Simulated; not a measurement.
# YbAu, a composed functional: a self-consistent calculation at fixed positions

Program: an electronic-structure code (development build), plane waves with its own PAW datasets. The cell is a known structure type with other elements put in, then strained and with its atoms displaced. It was generated, and needn't be a real material.

## Input

Lengths are in Å, energies in eV and positions fractional. Keys for the starting density, mixing and convergence are left out.

```yaml
crystal:
  lattice:
    - [3.54186, -0.02143, -0.012205]
    - [-0.02143, 3.459164, -0.048157]
    - [-0.012205, -0.048157, 3.649559]
  atoms:
    - { symbol: Yb, position: [0.461289, 0.482332, 0.433194] }
    - { symbol: Au, position: [0.038772, 0.878215, 0.028042] }
kpoints:
  mp_grid: { grid: [5, 5, 5], shift: [0.0, 0.5, 0.0] }
magnetization:
  spin_polarized: false
scf:
  occupations: { method: fermi_dirac }
  lower_state_search: "off"
hamiltonian:
  pseudopotentials: { kind: paw }
  xc:
    exchange: { pbe: { weight: 1.0, kappa: 1.254, mu: 0.2676 } }
    correlation: pbesol
basis:
  ecutwfc: 420
```

## Result

- Free energy: -27140.6902 eV per cell, -13570.3451 eV per atom (its zero depends on the PAW datasets)
- Energy extrapolated to zero smearing: -27140.6316 eV per cell
- Valence electrons: 43
- k-points at the start of the run: 63
- Spin: not polarised

Electrons near each atom are the smooth valence density's integral over a sphere (radii in Å: Yb 1.40, Au 1.40). The spheres may overlap, only waves up to 11 Å⁻¹ are summed, and the values aren't ionic charges.

| Atom | Electrons |
|---|---|
| Yb 1 | 22.23 |
| Au 2 | 18.01 |

Long-wave Fourier components of the smooth valence density, as the integral over the cell of the density times exp(-iG·r), in electrons:

| h k l | d, Å | Re | Im |
|---|---|---|---|
| 0 0 1 | 3.648 | -3.22 | -9.86 |
| 1 0 0 | 3.542 | -4.46 | -7.59 |
| 0 1 0 | 3.458 | -8.19 | 7.18 |
| 1 0 -1 | 2.550 | 24.5 | -3.26 |
| 0 1 -1 | 2.545 | 19.8 | 3.52 |
| 1 0 1 | 2.532 | 20.5 | 5.01 |
| 1 -1 0 | 2.490 | 19.5 | -6.25 |
| 0 1 1 | 2.476 | 20.5 | 12.6 |
| 1 1 0 | 2.459 | 21.7 | 9.72 |
| 1 -1 1 | 2.071 | -7.84 | -13.3 |
| 1 1 -1 | 2.062 | -6.72 | 5.52 |
| 1 -1 -1 | 2.043 | -6.87 | -1.87 |
| 1 1 1 | 2.017 | -1.98 | -6.04 |
| 0 0 2 | 1.824 | 12.7 | 5.87 |

This state isn't known to be the ground state.
